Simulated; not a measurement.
# Tb2Al3B2, PBE: a self-consistent calculation at fixed positions

Program: an electronic-structure code (development build), plane waves with its own PAW datasets. The cell is a known structure type with other elements put in, then strained and with its atoms displaced. It was generated, and needn't be a real material.

## Input

Lengths are in Å, energies in eV and positions fractional. Keys for the starting density, mixing and convergence are left out.

```yaml
crystal:
  lattice:
    - [0.032353, 3.961698, 0.030958]
    - [4.855296, -1.940088, -0.011524]
    - [1.212317, -0.039442, -6.474591]
  atoms:
    - { symbol: Tb, position: [0.641853, 0.222933, 0.667259] }
    - { symbol: Tb, position: [0.398406, 0.772553, 0.31199] }
    - { symbol: Al, position: [0.008791, 0.987623, 0.98926] }
    - { symbol: Al, position: [0.327251, 0.635971, 0.858412] }
    - { symbol: Al, position: [0.711973, 0.384754, 0.119292] }
    - { symbol: B, position: [0.06556, 0.179322, 0.334019] }
    - { symbol: B, position: [0.878885, 0.803904, 0.652962] }
kpoints:
  mp_grid: { grid: [5, 4, 3], shift: [0.0, 0.0, 0.0] }
magnetization:
  spin_polarized: false
scf:
  occupations: { method: fermi_dirac }
  lower_state_search: "off"
hamiltonian:
  pseudopotentials: { kind: paw }
  xc: pbe
basis:
  ecutwfc: 420
```

## Result

- Free energy: -21802.1132 eV per cell, -3114.5876 eV per atom (its zero depends on the PAW datasets)
- Energy extrapolated to zero smearing: -21801.3298 eV per cell
- Valence electrons: 53
- k-points at the start of the run: 31
- Spin: not polarised

Electrons near each atom are the smooth valence density's integral over a sphere (radii in Å: Tb 1.40, Al 1.40, B 1.15). The spheres may overlap, only waves up to 11 Å⁻¹ are summed, and the values aren't ionic charges.

| Atom | Electrons |
|---|---|
| Tb 1 | 16.93 |
| Tb 2 | 16.92 |
| Al 3 | 2.13 |
| Al 4 | 2.15 |
| Al 5 | 2.10 |
| B 6 | 2.41 |
| B 7 | 2.44 |

Long-wave Fourier components of the smooth valence density, as its integral over the cell times exp(-iG·r), in electrons:

| h k l | d, Å | Re | Im |
|---|---|---|---|
| 0 0 1 | 6.475 | -12.3 | -0.72 |
| 0 1 0 | 4.788 | 5.83 | 0.45 |
| 0 1 1 | 4.240 | 18.2 | 1.69 |
| 1 0 0 | 3.685 | -15.9 | 3.04 |
| 1 -1 0 | 3.636 | -17.8 | 3.28 |
| 0 1 -1 | 3.551 | -22.0 | 1.31 |
| 1 -1 -1 | 3.290 | -6.41 | 0.53 |
| 1 0 1 | 3.283 | -9.10 | -0.22 |
| 0 0 2 | 3.237 | -15.8 | -2.01 |
| 1 0 -1 | 3.128 | 21.7 | -4.16 |
| 1 -1 1 | 3.062 | 20.6 | -1.64 |
| 0 1 2 | 2.944 | -18.1 | -2.58 |
| 1 -1 -2 | 2.525 | 19.4 | -5.26 |
| 1 1 0 | 2.509 | 11.3 | -1.36 |

This state isn't known to be the ground state.
